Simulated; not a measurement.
# Sc2Fe4SmCl2, PBE: a self-consistent calculation at fixed positions

Program: an electronic-structure code (development build), plane waves with its own PAW datasets. The cell is a stack of two films. It was generated, and needn't be a real material.

## Input

Lengths are in Å, energies in eV and positions fractional. Keys for the starting density, mixing and convergence are left out.

```yaml
crystal:
  lattice:
    - [4.899845, 0.012315, -0.011624]
    - [2.439257, -4.27951, 0.096792]
    - [-0.019661, -0.200402, 8.639504]
  atoms:
    - { symbol: Sc, position: [0.708095, 0.487141, 0.090869] }
    - { symbol: Sc, position: [0.063568, 0.829562, 0.196504] }
    - { symbol: Fe, position: [0.563807, 0.280485, 0.415042] }
    - { symbol: Fe, position: [0.069738, 0.370739, 0.388954] }
    - { symbol: Fe, position: [0.527052, 0.832012, 0.380852] }
    - { symbol: Fe, position: [0.374001, 0.122145, 0.163287] }
    - { symbol: Sm, position: [0.257203, 0.598942, 0.748002] }
    - { symbol: Cl, position: [0.687094, 0.885314, 0.891881] }
    - { symbol: Cl, position: [0.977407, 0.242031, 0.671852] }
kpoints:
  mp_grid: { grid: [4, 4, 2], shift: [0.5, 0.5, 0.0] }
magnetization:
  spin_polarized: false
scf:
  occupations: { method: fermi_dirac }
  lower_state_search: "off"
hamiltonian:
  pseudopotentials: { kind: paw }
  xc: pbe
basis:
  ecutwfc: 420
```

## Result

- Free energy: -32593.2015 eV per cell, -3621.4668 eV per atom (its zero depends on the PAW datasets)
- Energy extrapolated to zero smearing: -32592.5488 eV per cell
- Valence electrons: 116
- k-points at the start of the run: 16
- Spin: not polarised

Electrons near each atom are the smooth valence density's integral over a sphere (radii in Å: Sc 1.40, Fe 1.40, Sm 1.40, Cl 1.28). The spheres may overlap, only waves up to 11 Å⁻¹ are summed, and the values aren't ionic charges.

| Atom | Electrons |
|---|---|
| Sc 1 | 9.59 |
| Sc 2 | 9.62 |
| Fe 3 | 15.61 |
| Fe 4 | 15.73 |
| Fe 5 | 15.79 |
| Fe 6 | 15.81 |
| Sm 7 | 13.65 |
| Cl 8 | 6.27 |
| Cl 9 | 6.25 |

Long-wave Fourier components of the smooth valence density, as its integral over the cell times exp(-iG·r), in electrons:

| h k l | d, Å | Re | Im |
|---|---|---|---|
| 0 0 1 | 8.632 | -14.6 | -32.0 |
| 0 0 2 | 4.316 | -12.7 | 14.5 |
| 0 1 0 | 4.282 | -4.94 | -9.16 |
| 1 0 0 | 4.262 | -15.0 | -9.40 |
| 1 1 0 | 4.244 | -14.4 | -0.81 |
| 0 1 1 | 3.910 | -4.04 | 0.41 |
| 1 0 -1 | 3.864 | 1.85 | -10.2 |
| 1 1 1 | 3.838 | -7.04 | 19.0 |
| 1 0 1 | 3.781 | 4.24 | 13.5 |
| 1 1 -1 | 3.780 | 12.4 | -17.7 |
| 0 1 -1 | 3.766 | 17.0 | 21.9 |
| 0 1 2 | 3.114 | -4.56 | -14.6 |
| 1 0 -2 | 3.075 | -0.28 | 28.5 |
| 1 1 2 | 3.056 | -6.48 | -17.7 |

This state isn't known to be the ground state.
